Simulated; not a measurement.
# CrF3Na, PBE +U: a self-consistent calculation at fixed positions

Program: an electronic-structure code (development build), plane waves with its own PAW datasets. The cell is a known structure type with other elements put in, at an estimated volume. It was generated, and needn't be a real material.

## Input

Lengths are in Å, energies in eV and positions fractional. Keys for the starting density, mixing and convergence are left out.

```yaml
crystal:
  lattice:
    - [4.27598687, 0.0, 0.0]
    - [0.0, 4.27598687, 0.0]
    - [0.0, 0.0, 4.27598687]
  atoms:
    - { symbol: Cr, position: [0.0, 0.0, 0.0], spin: 4.0 }
    - { symbol: F, position: [0.5, 0.0, 0.0] }
    - { symbol: F, position: [0.0, 0.5, 0.0] }
    - { symbol: F, position: [0.0, 0.0, 0.5] }
    - { symbol: Na, position: [0.5, 0.5, 0.5] }
kpoints:
  mp_grid: { grid: [4, 4, 4], shift: [0.0, 0.0, 0.0] }
magnetization:
  spin_polarized: true
scf:
  occupations: { method: fermi_dirac }
hamiltonian:
  pseudopotentials: { kind: paw }
  xc: pbe
  hubbard:
    projectors: all-electron-ortho-atomic
    sites: [{ species: Cr, l: d, u_eff: 3.16 }]
basis:
  ecutwfc: 420
```

## Result

- Free energy: -7291.3645 eV per cell, -1458.2729 eV per atom (its zero depends on the PAW datasets)
- Energy extrapolated to zero smearing: -7291.3567 eV per cell
- Valence electrons: 44
- k-points at the start of the run: 36 (the crystal's symmetry wasn't imposed)
- Spin: collinear
- Total spin moment of the cell: about 4.0 μB

Electrons near each atom are the smooth valence density's integral over a sphere (radii in Å: Cr 1.40, F 0.96, Na 1.40). The spheres may overlap, only waves up to 11 Å⁻¹ are summed, and the values aren't ionic charges. The spin moments are the program's own, from other spheres that don't overlap.

| Atom | Electrons | Spin moment, μB |
|---|---|---|
| Cr 1 | 13.03 | 3.28 |
| F 2 | 6.70 | 0.03 |
| F 3 | 6.70 | 0.03 |
| F 4 | 6.70 | 0.00 |
| Na 5 | 8.05 | 0.00 |

Eigenvalues of the Hubbard occupation matrices (spin up; spin down):

- Cr 1 3d: 0.18 0.94 0.99 0.99 0.99; 0.04 0.04 0.04 0.08 0.09

Long-wave Fourier components of the smooth valence density, as its integral over the cell times exp(-iG·r), in electrons:

| h k l | d, Å | Re | Im |
|---|---|---|---|
| 0 0 1 | 4.276 | 10.0 | 0.00 |
| 0 1 0 | 4.276 | 9.95 | 0.00 |
| 1 0 0 | 4.276 | 9.95 | 0.00 |
| 0 1 1 | 3.024 | 10.5 | 0.00 |
| 0 1 -1 | 3.024 | 10.5 | 0.00 |
| 1 0 1 | 3.024 | 10.5 | 0.00 |
| 1 0 -1 | 3.024 | 10.5 | 0.00 |
| 1 1 0 | 3.024 | 10.4 | 0.00 |
| 1 -1 0 | 3.024 | 10.4 | 0.00 |
| 1 1 1 | 2.469 | -12.5 | 0.00 |
| 1 1 -1 | 2.469 | -12.5 | 0.00 |
| 1 -1 1 | 2.469 | -12.5 | 0.00 |
| 1 -1 -1 | 2.469 | -12.5 | 0.00 |
| 0 0 2 | 2.138 | 25.8 | 0.00 |

This state isn't known to be the ground state.
